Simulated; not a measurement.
# Au4, PBE with spin-orbit coupling: a self-consistent calculation at fixed positions

Program: an electronic-structure code (development build), plane waves with its own PAW datasets. The cell is strained, with displaced atoms. It was generated, and needn't be a real material.

## Input

Lengths are in Å, energies in eV and positions fractional. Keys for the starting density, mixing and convergence are left out.

```yaml
crystal:
  lattice:
    - [-4.178382, -0.0319, -0.002123]
    - [0.002123, -0.026541, 4.195868]
    - [-2.05623, 4.041686, 2.070332]
  atoms:
    - { symbol: Au, position: [0.93635, 0.026567, 0.077831] }
    - { symbol: Au, position: [0.398504, 0.409662, 0.021388] }
    - { symbol: Au, position: [0.324121, 0.791735, 0.403977] }
    - { symbol: Au, position: [0.665656, 0.221752, 0.50798] }
kpoints:
  mp_grid: { grid: [5, 5, 5], shift: [0.5, 0.0, 0.0] }
magnetization:
  noncollinear: true
  spin_orbit: true
scf:
  occupations: { method: gaussian, width: 0.037 }
hamiltonian:
  pseudopotentials: { kind: paw_fr }
  xc: pbe
basis:
  ecutwfc: 420
```

## Result

- Free energy: -52743.7327 eV per cell, -13185.9332 eV per atom (its zero depends on the PAW datasets)
- Energy extrapolated to zero smearing: -52743.7324 eV per cell
- Valence electrons: 76
- k-points at the start of the run: 63
- Spin: spinor wavefunctions, with every site's spin moment under 0.01 μB

Electrons near each atom are the smooth valence density's integral over a sphere (radii in Å: Au 1.40). The spheres may overlap, only waves up to 11 Å⁻¹ are summed, and the values aren't ionic charges.

| Atom | Electrons |
|---|---|
| Au 1 | 18.35 |
| Au 2 | 18.15 |
| Au 3 | 18.23 |
| Au 4 | 17.98 |

Long-wave Fourier components of the smooth valence density, as its integral over the cell times exp(-iG·r), in electrons:

| h k l | d, Å | Re | Im |
|---|---|---|---|
| 0 0 1 | 4.070 | 0.74 | -16.2 |
| 0 1 0 | 3.749 | 7.97 | -9.97 |
| 1 0 0 | 3.741 | -11.5 | -3.24 |
| 0 1 1 | 3.710 | 1.25 | -13.4 |
| 1 0 1 | 3.694 | 6.08 | -6.39 |
| 1 -1 0 | 2.962 | -0.90 | 5.36 |
| 1 1 1 | 2.959 | -3.90 | 1.60 |
| 1 1 0 | 2.416 | 26.3 | 10.7 |
| 1 -1 -1 | 2.397 | 28.3 | 6.82 |
| 1 -1 1 | 2.393 | 35.5 | 6.42 |
| 1 1 2 | 2.371 | 27.5 | 10.5 |
| 0 1 -1 | 2.292 | -6.98 | -0.01 |
| 1 0 -1 | 2.292 | 11.7 | -2.43 |
| 0 1 2 | 2.265 | -10.9 | -13.9 |

This state isn't known to be the ground state.
